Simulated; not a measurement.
# Ce4Pd4Pb2, PBE: a self-consistent calculation at fixed positions

Program: an electronic-structure code (development build), plane waves with its own PAW datasets. The cell is strained, with displaced atoms. It was generated, and needn't be a real material.

## Input

Lengths are in Å, energies in eV and positions fractional. Keys for the starting density, mixing and convergence are left out.

```yaml
crystal:
  lattice:
    - [8.019898, -0.002604, 0.223959]
    - [-0.002604, 7.820278, 0.192215]
    - [0.109463, 0.093948, 3.840423]
  atoms:
    - { symbol: Ce, position: [0.166752, 0.672804, 0.477517] }
    - { symbol: Ce, position: [0.331126, 0.183034, 0.483719] }
    - { symbol: Ce, position: [0.825526, 0.316123, 0.493349] }
    - { symbol: Ce, position: [0.68661, 0.816491, 0.490699] }
    - { symbol: Pd, position: [0.375404, 0.876816, 0.990945] }
    - { symbol: Pd, position: [0.131704, 0.383513, 0.998812] }
    - { symbol: Pd, position: [0.617331, 0.122867, 0.010324] }
    - { symbol: Pd, position: [0.879854, 0.614931, 0.993253] }
    - { symbol: Pb, position: [0.993743, 0.002158, 0.002781] }
    - { symbol: Pb, position: [0.493578, 0.499835, 0.003141] }
kpoints:
  mp_grid: { grid: [3, 3, 5], shift: [0.0, 0.0, 0.5] }
magnetization:
  spin_polarized: false
scf:
  occupations: { method: fermi_dirac }
  lower_state_search: "off"
hamiltonian:
  pseudopotentials: { kind: paw }
  xc: pbe
basis:
  ecutwfc: 420
```

## Result

- Free energy: -78013.9178 eV per cell, -7801.3918 eV per atom (its zero depends on the PAW datasets)
- Energy extrapolated to zero smearing: -78013.4967 eV per cell
- Valence electrons: 148
- k-points at the start of the run: 23
- Spin: not polarised

Electrons near each atom are the smooth valence density's integral over a sphere (radii in Å: Ce 1.40, Pd 1.40, Pb 1.40). The spheres may overlap, only waves up to 11 Å⁻¹ are summed, and the values aren't ionic charges.

| Atom | Electrons |
|---|---|
| Ce 1 | 9.37 |
| Ce 2 | 9.36 |
| Ce 3 | 9.35 |
| Ce 4 | 9.34 |
| Pd 5 | 17.31 |
| Pd 6 | 17.38 |
| Pd 7 | 17.36 |
| Pd 8 | 17.39 |
| Pb 9 | 12.09 |
| Pb 10 | 12.10 |

Long-wave Fourier components of the smooth valence density, as its integral over the cell times exp(-iG·r), in electrons:

| h k l | d, Å | Re | Im |
|---|---|---|---|
| 1 0 0 | 8.010 | 0.08 | -0.70 |
| 0 1 0 | 7.813 | -1.62 | -0.58 |
| 1 -1 0 | 5.601 | -16.7 | -0.03 |
| 1 1 0 | 5.585 | -17.2 | 3.30 |
| 2 0 0 | 4.005 | 4.73 | 2.21 |
| 0 2 0 | 3.907 | 5.90 | -0.79 |
| 0 0 1 | 3.832 | 47.8 | -2.01 |
| 2 -1 0 | 3.568 | 19.4 | 0.83 |
| 2 1 0 | 3.560 | -17.4 | 0.58 |
| 1 0 1 | 3.536 | -0.94 | -1.12 |
| 1 -2 0 | 3.515 | -19.1 | -0.24 |
| 0 1 1 | 3.510 | -1.66 | -0.45 |
| 1 2 0 | 3.507 | 22.4 | -1.22 |
| 1 0 -1 | 3.384 | -1.07 | -2.04 |

This state isn't known to be the ground state.
